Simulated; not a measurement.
# Pb4Mg4Ba2, PBE with spin-orbit coupling: a self-consistent calculation at fixed positions

Program: an electronic-structure code (development build), plane waves with its own PAW datasets. The cell is strained, with displaced atoms. It was generated, and needn't be a real material.

## Input

Lengths are in Å, energies in eV and positions fractional. Keys for the starting density, mixing and convergence are left out.

```yaml
crystal:
  lattice:
    - [5.128371, -0.138993, -0.120907]
    - [-0.138993, 5.05875, -0.1426]
    - [-0.292836, -0.345377, 12.528343]
  atoms:
    - { symbol: Pb, position: [0.973729, 0.501934, 0.865998] }
    - { symbol: Pb, position: [0.492853, 0.008042, 0.123382] }
    - { symbol: Mg, position: [0.001123, 0.008413, 0.99503] }
    - { symbol: Mg, position: [0.474042, 0.514388, 0.007878] }
    - { symbol: Mg, position: [0.00612, 0.511857, 0.631946] }
    - { symbol: Mg, position: [0.478357, 0.002625, 0.383351] }
    - { symbol: Ba, position: [0.990189, 0.470385, 0.24748] }
    - { symbol: Ba, position: [0.539457, 0.989636, 0.740723] }
    - { symbol: Pb, position: [0.989776, 0.942404, 0.49778] }
    - { symbol: Pb, position: [0.515575, 0.549876, 0.497005] }
kpoints:
  mp_grid: { grid: [4, 4, 2], shift: [0.5, 0.5, 0.5] }
magnetization:
  noncollinear: true
  spin_orbit: true
scf:
  occupations: { method: fermi_dirac }
hamiltonian:
  pseudopotentials: { kind: paw_fr }
  xc: pbe
basis:
  ecutwfc: 420
```

## Result

- Free energy: -67387.7192 eV per cell, -6738.7719 eV per atom (its zero depends on the PAW datasets)
- Energy extrapolated to zero smearing: -67387.6626 eV per cell
- Valence electrons: 116
- k-points at the start of the run: 16
- Spin: spinor wavefunctions, with every site's spin moment under 0.01 μB

Electrons near each atom are the smooth valence density's integral over a sphere (radii in Å: Pb 1.40, Mg 1.40, Ba 1.40). The spheres may overlap, only waves up to 11 Å⁻¹ are summed, and the values aren't ionic charges.

| Atom | Electrons |
|---|---|
| Pb 1 | 12.17 |
| Pb 2 | 12.18 |
| Mg 3 | 8.82 |
| Mg 4 | 8.83 |
| Mg 5 | 8.88 |
| Mg 6 | 8.89 |
| Ba 7 | 7.32 |
| Ba 8 | 7.34 |
| Pb 9 | 12.17 |
| Pb 10 | 12.18 |

Long-wave Fourier components of the smooth valence density, as its integral over the cell times exp(-iG·r), in electrons:

| h k l | d, Å | Re | Im |
|---|---|---|---|
| 0 0 1 | 12.502 | -3.07 | 0.66 |
| 0 0 2 | 6.251 | 25.9 | -0.73 |
| 1 0 0 | 5.118 | 0.24 | 2.18 |
| 0 1 0 | 5.047 | -0.03 | 6.90 |
| 1 0 -1 | 4.821 | 3.83 | -17.2 |
| 0 1 -1 | 4.777 | 2.10 | 7.05 |
| 1 0 1 | 4.657 | -2.87 | 14.5 |
| 0 1 1 | 4.589 | -2.66 | -21.8 |
| 0 0 3 | 4.167 | -6.99 | -4.46 |
| 1 0 -2 | 4.059 | -1.54 | -6.92 |
| 0 1 -2 | 4.042 | 2.66 | 10.2 |
| 1 0 2 | 3.868 | -3.97 | 3.18 |
| 0 1 2 | 3.821 | 2.63 | 4.52 |
| 1 -1 0 | 3.700 | -9.64 | -0.35 |

This state isn't known to be the ground state.
